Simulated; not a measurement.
# RhHf2, PBE +U with spin-orbit coupling: a self-consistent calculation at fixed positions

Program: an electronic-structure code (development build), plane waves with its own PAW datasets. The cell is a known structure type with other elements put in, then strained and with its atoms displaced. It was generated, and needn't be a real material.

## Input

Lengths are in Å, energies in eV and positions fractional. Keys for the starting density, mixing and convergence are left out.

```yaml
crystal:
  lattice:
    - [-0.021261, 3.361328, 0.023445]
    - [3.244272, -0.021261, -0.000468]
    - [1.612302, 1.630149, -5.589501]
  atoms:
    - { symbol: Rh, position: [0.072017, 0.003596, 0.996392] }
    - { symbol: Hf, position: [0.331698, 0.336204, 0.346757] }
    - { symbol: Hf, position: [0.667899, 0.691322, 0.65735] }
kpoints:
  mp_grid: { grid: [6, 6, 3], shift: [0.0, 0.5, 0.0] }
magnetization:
  noncollinear: true
  spin_orbit: true
scf:
  occupations: { method: fermi_dirac, width: 0.1027 }
hamiltonian:
  pseudopotentials: { kind: paw_fr }
  xc: pbe
  hubbard:
    projectors: all-electron-ortho-atomic
    sites: [{ species: Hf, l: d, u_eff: 1.19 }]
basis:
  ecutwfc: 420
```

## Result

- Free energy: -37883.1190 eV per cell, -12627.7063 eV per atom (its zero depends on the PAW datasets)
- Energy extrapolated to zero smearing: -37883.0815 eV per cell
- Valence electrons: 69
- k-points at the start of the run: 54
- Spin: spinor wavefunctions, with every site's spin moment under 0.01 μB

Electrons near each atom are the smooth valence density's integral over a sphere (radii in Å: Rh 1.40, Hf 1.40). The spheres may overlap, only waves up to 11 Å⁻¹ are summed, and the values aren't ionic charges.

| Atom | Electrons |
|---|---|
| Rh 1 | 16.07 |
| Hf 2 | 24.03 |
| Hf 3 | 24.04 |

Eigenvalues of the Hubbard occupation matrices (spin and orbital together):

- Hf 2 5d: 0.26 0.26 0.27 0.27 0.32 0.32 0.34 0.34 0.34 0.34
- Hf 3 5d: 0.26 0.26 0.27 0.27 0.32 0.32 0.34 0.34 0.35 0.35

Long-wave Fourier components of the smooth valence density, as its integral over the cell times exp(-iG·r), in electrons:

| h k l | d, Å | Re | Im |
|---|---|---|---|
| 0 0 1 | 5.601 | -10.8 | 0.67 |
| 1 0 0 | 3.232 | -7.67 | -5.03 |
| 1 0 1 | 3.207 | -5.81 | -4.56 |
| 0 1 1 | 3.116 | -6.54 | 1.76 |
| 0 1 0 | 3.116 | -4.51 | 1.11 |
| 0 0 2 | 2.800 | -2.11 | 0.78 |
| 1 0 -1 | 2.516 | 38.3 | -3.68 |
| 1 0 2 | 2.481 | 37.9 | -4.23 |
| 0 1 2 | 2.449 | 38.2 | -3.13 |
| 0 1 -1 | 2.449 | 38.1 | -2.56 |
| 1 -1 0 | 2.349 | 35.9 | -0.96 |
| 1 1 1 | 2.319 | 35.4 | -6.33 |
| 1 -1 -1 | 2.174 | -6.68 | -4.63 |
| 1 -1 1 | 2.159 | -9.11 | -4.13 |

This state isn't known to be the ground state.
